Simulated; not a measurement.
# Cr3Dy, a composed functional: a self-consistent calculation at fixed positions

Program: an electronic-structure code (development build), plane waves with its own PAW datasets. The cell is a known structure type with other elements put in, at an estimated volume. It was generated, and needn't be a real material.

## Input

Lengths are in Å, energies in eV and positions fractional. Keys for the starting density, mixing and convergence are left out.

```yaml
crystal:
  lattice:
    - [3.90551064, 0.0, 0.0]
    - [0.0, 3.90551064, 0.0]
    - [0.0, 0.0, 3.90551064]
  atoms:
    - { symbol: Cr, position: [0.0, 0.5, 0.5], spin: 3.0 }
    - { symbol: Cr, position: [0.5, 0.0, 0.5], spin: -3.0 }
    - { symbol: Cr, position: [0.5, 0.5, 0.0], spin: 3.0 }
    - { symbol: Dy, position: [0.0, 0.0, 0.0], spin: -5.0 }
kpoints:
  mp_grid: { grid: [3, 3, 3], shift: [0, 0, 0] }
magnetization:
  spin_polarized: true
scf:
  occupations: { method: fermi_dirac }
hamiltonian:
  pseudopotentials: { kind: paw }
  xc: { preset: r2scan0, exx: 0.222 }
basis:
  ecutwfc: 500
```

## Result

The hybrid ran on the mesh above. Its free energy and density were then corrected to a 5×5×5 mesh, by adding the change that an r2SCAN run showed between the two meshes.

- Free energy: -20756.0255 eV per cell, -5189.0064 eV per atom (its zero depends on the PAW datasets)
- Valence electrons: 62
- Spin: collinear
- Total spin moment of the cell: about -2.1 μB

Electrons near each atom are the smooth valence density's integral over a sphere (radii in Å: Cr 1.40, Dy 1.40). The spheres may overlap, only waves up to 11 Å⁻¹ are summed, and the values aren't ionic charges. The spin moments are the program's own, from other spheres that don't overlap.

| Atom | Electrons | Spin moment, μB |
|---|---|---|
| Cr 1 | 13.55 | 3.40 |
| Cr 2 | 13.55 | -3.92 |
| Cr 3 | 13.55 | 3.40 |
| Dy 4 | 18.31 | -5.29 |

Long-wave Fourier components of the smooth valence density, as its integral over the cell times exp(-iG·r), in electrons:

| h k l | d, Å | Re | Im |
|---|---|---|---|
| 0 0 1 | 3.905 | 3.88 | 0.00 |
| 0 1 0 | 3.905 | 3.83 | 0.00 |
| 1 0 0 | 3.905 | 3.87 | 0.00 |
| 0 1 1 | 2.762 | 2.87 | 0.00 |
| 0 1 -1 | 2.762 | 2.87 | 0.00 |
| 1 0 1 | 2.762 | 2.90 | 0.00 |
| 1 0 -1 | 2.762 | 2.87 | 0.00 |
| 1 1 0 | 2.762 | 2.85 | 0.00 |
| 1 -1 0 | 2.762 | 2.85 | 0.00 |
| 1 1 1 | 2.255 | 32.1 | 0.00 |
| 1 1 -1 | 2.255 | 32.1 | 0.00 |
| 1 -1 1 | 2.255 | 32.1 | 0.00 |
| 1 -1 -1 | 2.255 | 32.1 | 0.00 |
| 0 0 2 | 1.953 | 27.7 | 0.00 |

This state isn't known to be the ground state. A hybrid can settle in a wrong state on a partly filled d or f shell, so these values are doubtful.
